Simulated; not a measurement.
# GeBaAg2S4, r2SCAN: a self-consistent calculation at fixed positions

Program: an electronic-structure code (development build), plane waves with its own PAW datasets. The cell is a known structure type with other elements put in, then strained and with its atoms displaced. It was generated, and needn't be a real material.

## Input

Lengths are in Å, energies in eV and positions fractional. Keys for the starting density, mixing and convergence are left out.

```yaml
crystal:
  lattice:
    - [-3.492416, 3.506445, 4.015473]
    - [3.459627, -3.531682, 4.009641]
    - [3.522028, 3.560458, -4.037683]
  atoms:
    - { symbol: Ge, position: [0.497128, 0.542557, 0.00309] }
    - { symbol: Ba, position: [0.029771, 0.996757, 0.998296] }
    - { symbol: Ag, position: [0.750751, 0.220146, 0.503261] }
    - { symbol: Ag, position: [0.283159, 0.800272, 0.485917] }
    - { symbol: S, position: [0.880848, 0.863992, 0.385639] }
    - { symbol: S, position: [0.469992, 0.481684, 0.642237] }
    - { symbol: S, position: [0.141093, 0.531125, 0.003092] }
    - { symbol: S, position: [0.521879, 0.111624, 0.955584] }
kpoints:
  mp_grid: { grid: [4, 4, 4], shift: [0.5, 0.0, 0.0] }
magnetization:
  spin_polarized: false
scf:
  occupations: { method: fermi_dirac }
  lower_state_search: "off"
hamiltonian:
  pseudopotentials: { kind: paw }
  xc: r2scan
basis:
  ecutwfc: 500
```

## Result

- Free energy: -29104.8996 eV per cell, -3638.1125 eV per atom (its zero depends on the PAW datasets)
- Energy extrapolated to zero smearing: -29104.8991 eV per cell
- Valence electrons: 86
- k-points at the start of the run: 32
- Spin: not polarised

Electrons near each atom are the smooth valence density's integral over a sphere (radii in Å: Ge 1.40, Ba 1.40, Ag 1.40, S 1.32). The spheres may overlap, only waves up to 11 Å⁻¹ are summed, and the values aren't ionic charges.

| Atom | Electrons |
|---|---|
| Ge 1 | 13.11 |
| Ba 2 | 7.30 |
| Ag 3 | 17.93 |
| Ag 4 | 18.09 |
| S 5 | 5.36 |
| S 6 | 5.41 |
| S 7 | 5.39 |
| S 8 | 5.28 |

Long-wave Fourier components of the smooth valence density, as the integral over the cell of the density times exp(-iG·r), in electrons:

| h k l | d, Å | Re | Im |
|---|---|---|---|
| 0 1 -1 | 5.320 | -19.0 | 4.20 |
| 1 0 -1 | 5.288 | -4.18 | -0.10 |
| 1 0 0 | 5.287 | -11.7 | -1.74 |
| 0 1 0 | 5.246 | 0.71 | 3.60 |
| 0 0 1 | 4.987 | -11.5 | 0.48 |
| 1 -1 0 | 4.946 | -12.7 | 3.65 |
| 1 1 -1 | 4.012 | -18.4 | 2.43 |
| 1 -1 1 | 3.533 | 32.0 | 1.80 |
| 1 -1 -1 | 3.491 | 31.8 | 0.78 |
| 1 1 -2 | 3.142 | 35.2 | -0.02 |
| 2 0 -1 | 3.118 | 36.4 | -15.9 |
| 0 2 -1 | 3.114 | 33.4 | -16.9 |
| 1 1 0 | 3.111 | 36.4 | 1.10 |
| 0 1 -2 | 2.952 | 4.17 | -4.98 |

This state isn't known to be the ground state.
